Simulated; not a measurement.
# OCH2, PBE: a self-consistent calculation at fixed positions

Program: an electronic-structure code (development build), plane waves with its own PAW datasets. The system is an isolated atom, molecule or cluster in a periodic box.

## Input

Lengths are in Å, energies in eV and positions fractional. Keys for the starting density, mixing and convergence are left out.

```yaml
crystal:
  lattice:
    - [10.716733, 0.0, 0.0]
    - [0.0, 9.987737, 0.0]
    - [0.0, 0.0, 10.396011]
  atoms:
    - { symbol: O, position: [0.585858884, 0.444368908, 0.439476832] }
    - { symbol: C, position: [0.498521196, 0.510446589, 0.494466045] }
    - { symbol: H, position: [0.414141116, 0.548188355, 0.426917572] }
    - { symbol: H, position: [0.500256231, 0.555631092, 0.573082428] }
kpoints:
  mp_grid: { grid: [1, 1, 1], shift: [0.0, 0.0, 0.0] }
magnetization:
  spin_polarized: false
scf:
  occupations: { method: fermi_dirac, width: 0.0526 }
  lower_state_search: "off"
hamiltonian:
  pseudopotentials: { kind: paw }
  xc: pbe
basis:
  ecutwfc: 420
```

## Result

- Free energy: -847.8220 eV per cell, -211.9555 eV per atom (its zero depends on the PAW datasets)
- Energy extrapolated to zero smearing: -847.8220 eV per cell
- Valence electrons: 12
- k-points at the start of the run: 1
- Spin: not polarised

Electrons near each atom are the smooth valence density's integral over a sphere (radii in Å: O 0.95, C 1.06, H 0.66). The spheres may overlap, only waves up to 11 Å⁻¹ are summed, and the values aren't ionic charges.

| Atom | Electrons |
|---|---|
| O 1 | 5.77 |
| C 2 | 4.81 |
| H 3 | 0.76 |
| H 4 | 1.10 |

Long-wave Fourier components of the smooth valence density, as its integral over the cell times exp(-iG·r), in electrons:

| h k l | d, Å | Re | Im |
|---|---|---|---|
| 1 0 0 | 10.717 | -10.6 | 2.64 |
| 0 0 1 | 10.396 | -10.9 | -2.43 |
| 0 1 0 | 9.988 | -11.1 | -1.29 |
| 1 0 1 | 7.462 | 10.6 | -0.40 |
| 1 0 -1 | 7.462 | 8.72 | -4.37 |
| 1 1 0 | 7.306 | 10.9 | -1.39 |
| 1 -1 0 | 7.306 | 8.55 | -3.38 |
| 0 1 1 | 7.202 | 9.31 | 3.36 |
| 0 1 -1 | 7.202 | 10.8 | -1.05 |
| 1 1 1 | 5.978 | -10.2 | -0.97 |
| 1 1 -1 | 5.978 | -9.80 | 3.50 |
| 1 -1 1 | 5.978 | -9.32 | 1.67 |
| 1 -1 -1 | 5.978 | -6.34 | 4.42 |
| 2 0 0 | 5.358 | 7.01 | -4.12 |

This state isn't known to be the ground state.
